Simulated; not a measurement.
# Y2Si2Rb2S8, a composed functional: a self-consistent calculation at fixed positions

Program: an electronic-structure code (development build), plane waves with its own PAW datasets. The cell is a known structure type with other elements put in, at an estimated volume. It was generated, and needn't be a real material.

## Input

Lengths are in Å, energies in eV and positions fractional. Keys for the starting density, mixing and convergence are left out.

```yaml
crystal:
  lattice:
    - [6.408688, 0.0, 0.0]
    - [0.0, 6.621048, 0.0]
    - [-2.663234, 0.0, 8.162642]
  atoms:
    - { symbol: "Y", position: [0.23042, 0.48217, 0.55148] }
    - { symbol: "Y", position: [0.76958, 0.98217, 0.44852] }
    - { symbol: Si, position: [0.77893, 0.51702, 0.67611] }
    - { symbol: Si, position: [0.22107, 0.01702, 0.32389] }
    - { symbol: Rb, position: [0.26569, 0.5009, 0.06317] }
    - { symbol: Rb, position: [0.73431, 0.0009, 0.93683] }
    - { symbol: S, position: [0.5771, 0.5186, 0.83662] }
    - { symbol: S, position: [0.4229, 0.0186, 0.16338] }
    - { symbol: S, position: [0.0282, 0.75584, 0.7201] }
    - { symbol: S, position: [0.9718, 0.25584, 0.2799] }
    - { symbol: S, position: [0.9861, 0.24658, 0.70269] }
    - { symbol: S, position: [0.0139, 0.74658, 0.29731] }
    - { symbol: S, position: [0.56673, 0.5804, 0.42636] }
    - { symbol: S, position: [0.43327, 0.0804, 0.57364] }
kpoints:
  mp_grid: { grid: [3, 3, 3], shift: [0.0, 0.5, 0.0] }
magnetization:
  spin_polarized: false
scf:
  occupations: { method: gaussian, width: 0.0548 }
  lower_state_search: "off"
hamiltonian:
  pseudopotentials: { kind: paw }
  xc:
    exchange: { pbe: { weight: 1.0, kappa: 0.873, mu: 0.2047 } }
    correlation: pbesol
basis:
  ecutwfc: 420
```

## Result

- Free energy: -22739.8030 eV per cell, -1624.2716 eV per atom (its zero depends on the PAW datasets)
- Energy extrapolated to zero smearing: -22739.8030 eV per cell
- Valence electrons: 96
- k-points at the start of the run: 10
- Spin: not polarised

Electrons near each atom are the smooth valence density's integral over a sphere (radii in Å: Y 1.40, Si 1.40, Rb 1.40, S 1.32). The spheres may overlap, only waves up to 11 Å⁻¹ are summed, and the values aren't ionic charges.

| Atom | Electrons |
|---|---|
| Y 1 | 8.80 |
| Y 2 | 8.80 |
| Si 3 | 3.86 |
| Si 4 | 3.86 |
| Rb 5 | 7.47 |
| Rb 6 | 7.47 |
| S 7 | 5.41 |
| S 8 | 5.41 |
| S 9 | 5.42 |
| S 10 | 5.42 |
| S 11 | 5.44 |
| S 12 | 5.44 |
| S 13 | 5.43 |
| S 14 | 5.43 |

Long-wave Fourier components of the smooth valence density, as its integral over the cell times exp(-iG·r), in electrons:

| h k l | d, Å | Re | Im |
|---|---|---|---|
| 0 0 1 | 8.163 | -15.9 | 0.00 |
| 1 0 0 | 6.093 | 3.51 | 0.00 |
| 1 0 -1 | 5.825 | 1.23 | 0.00 |
| 0 1 1 | 5.142 | 0.94 | -8.13 |
| 0 1 -1 | 5.142 | -0.94 | 8.13 |
| 1 1 0 | 4.483 | -1.94 | 15.6 |
| 1 -1 0 | 4.483 | 1.94 | 15.6 |
| 1 1 -1 | 4.373 | 3.56 | -2.34 |
| 1 -1 -1 | 4.373 | -3.56 | -2.34 |
| 1 0 1 | 4.287 | -8.57 | 0.00 |
| 0 0 2 | 4.081 | 4.04 | 0.00 |
| 1 0 -2 | 4.015 | 4.77 | 0.00 |
| 1 1 1 | 3.598 | 1.36 | 1.23 |
| 1 -1 1 | 3.598 | -1.36 | 1.23 |

This state isn't known to be the ground state.
